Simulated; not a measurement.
# SbSe4K3, LDA with spin-orbit coupling: a self-consistent calculation at fixed positions

Program: an electronic-structure code (development build), plane waves with its own PAW datasets. The cell is a known structure type with other elements put in, at an estimated volume. It was generated, and needn't be a real material.

## Input

Lengths are in Å, energies in eV and positions fractional. Keys for the starting density, mixing and convergence are left out.

```yaml
crystal:
  lattice:
    - [-4.010136, 4.010136, 4.010136]
    - [4.010136, -4.010136, 4.010136]
    - [4.010136, 4.010136, -4.010136]
  atoms:
    - { symbol: Sb, position: [0.0, 0.0, 0.0] }
    - { symbol: Se, position: [0.3804, 0.3804, 0.3804] }
    - { symbol: Se, position: [0.6196, 0.0, 0.0] }
    - { symbol: Se, position: [0.0, 0.0, 0.6196] }
    - { symbol: Se, position: [0.0, 0.6196, 0.0] }
    - { symbol: K, position: [0.0, 0.5, 0.5] }
    - { symbol: K, position: [0.5, 0.0, 0.5] }
    - { symbol: K, position: [0.5, 0.5, 0.0] }
kpoints:
  mp_grid: { grid: [3, 3, 3], shift: [0.5, 0.5, 0.5] }
magnetization:
  noncollinear: true
  spin_orbit: true
scf:
  occupations: { method: fermi_dirac, width: 0.0957 }
hamiltonian:
  pseudopotentials: { kind: paw_fr }
  xc: lda
basis:
  ecutwfc: 420
```

## Result

- Free energy: -32366.9386 eV per cell, -4045.8673 eV per atom (its zero depends on the PAW datasets)
- Energy extrapolated to zero smearing: -32366.9349 eV per cell
- Valence electrons: 106
- k-points at the start of the run: 4
- Spin: spinor wavefunctions, with every site's spin moment under 0.01 μB

Electrons near each atom are the smooth valence density's integral over a sphere (radii in Å: Sb 1.40, Se 1.40, K 1.40). The spheres may overlap, only waves up to 11 Å⁻¹ are summed, and the values aren't ionic charges.

| Atom | Electrons |
|---|---|
| Sb 1 | 13.01 |
| Se 2 | 14.90 |
| Se 3 | 14.90 |
| Se 4 | 14.90 |
| Se 5 | 14.90 |
| K 6 | 7.84 |
| K 7 | 7.84 |
| K 8 | 7.84 |

Long-wave Fourier components of the smooth valence density, as the integral over the cell of the density times exp(-iG·r), in electrons:

| h k l | d, Å | Re | Im |
|---|---|---|---|
| 0 0 1 | 5.671 | 12.8 | 0.00 |
| 0 1 0 | 5.671 | 12.8 | 0.00 |
| 0 1 -1 | 5.671 | 12.8 | 0.00 |
| 1 0 0 | 5.671 | 12.8 | 0.00 |
| 1 0 -1 | 5.671 | 12.8 | 0.00 |
| 1 -1 0 | 5.671 | 12.8 | 0.00 |
| 1 1 -1 | 4.010 | -7.86 | 0.00 |
| 1 -1 1 | 4.010 | -7.86 | 0.00 |
| 1 -1 -1 | 4.010 | -7.86 | 0.00 |
| 0 1 1 | 3.274 | -0.62 | 27.3 |
| 0 1 -2 | 3.274 | -0.62 | 27.3 |
| 1 0 1 | 3.274 | -0.62 | 27.3 |
| 1 0 -2 | 3.274 | -0.62 | 27.3 |
| 1 -2 0 | 3.274 | -0.62 | 27.3 |

This state isn't known to be the ground state.
